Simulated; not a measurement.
# TaGa3, a composed functional: a self-consistent calculation at fixed positions

Program: an electronic-structure code (development build), plane waves with its own PAW datasets. The cell matches entry 1522718 of the Crystallography Open Database, at 1.022 times its volume per atom.

## Input

Lengths are in Å, energies in eV and positions fractional. Keys for the starting density, mixing and convergence are left out.

```yaml
crystal:
  lattice:
    - [-1.91186944, 1.91186944, 4.38380178]
    - [1.91186944, -1.91186944, 4.38380178]
    - [1.91186944, 1.91186944, -4.38380178]
  atoms:
    - { symbol: Ta, position: [0.0, 0.0, 0.0] }
    - { symbol: Ga, position: [0.75, 0.25, 0.5] }
    - { symbol: Ga, position: [0.25, 0.75, 0.5] }
    - { symbol: Ga, position: [0.5, 0.5, 0.0] }
kpoints:
  mp_grid: { grid: [5, 5, 7], shift: [0.0, 0.0, 0.0] }
magnetization:
  spin_polarized: false
scf:
  occupations: { method: fermi_dirac }
  lower_state_search: "off"
hamiltonian:
  pseudopotentials: { kind: paw }
  xc: { exchange: b88, correlation: lda }
basis:
  ecutwfc: 420
```

## Result

- Free energy: -21534.5129 eV per cell, -5383.6282 eV per atom (its zero depends on the PAW datasets)
- Energy extrapolated to zero smearing: -21534.4998 eV per cell
- Valence electrons: 52
- k-points at the start of the run: 54
- Spin: not polarised

Electrons near each atom are the smooth valence density's integral over a sphere (radii in Å: Ta 1.40, Ga 1.40). The spheres may overlap, only waves up to 11 Å⁻¹ are summed, and the values aren't ionic charges.

| Atom | Electrons |
|---|---|
| Ta 1 | 11.26 |
| Ga 2 | 12.21 |
| Ga 3 | 12.21 |
| Ga 4 | 12.28 |

Long-wave Fourier components of the smooth valence density, as its integral over the cell times exp(-iG·r), in electrons:

| h k l | d, Å | Re | Im |
|---|---|---|---|
| 1 1 -1 | 4.384 | -1.52 | 0.00 |
| 1 0 -1 | 3.505 | -2.04 | 0.00 |
| 0 1 0 | 3.505 | -2.04 | 0.00 |
| 0 1 -1 | 3.505 | -2.04 | 0.00 |
| 1 0 0 | 3.505 | -2.04 | 0.00 |
| 0 0 1 | 2.704 | -2.82 | 0.00 |
| 1 -1 0 | 2.704 | -2.82 | 0.00 |
| 1 2 -2 | 2.322 | -3.33 | 0.00 |
| 1 2 -1 | 2.322 | -3.33 | 0.00 |
| 2 1 -2 | 2.322 | -3.33 | 0.00 |
| 2 1 -1 | 2.322 | -3.33 | 0.00 |
| 1 1 -2 | 2.301 | 27.6 | 0.00 |
| 2 0 -1 | 2.301 | 27.6 | 0.00 |
| 0 2 -1 | 2.301 | 27.6 | 0.00 |

This state isn't known to be the ground state.
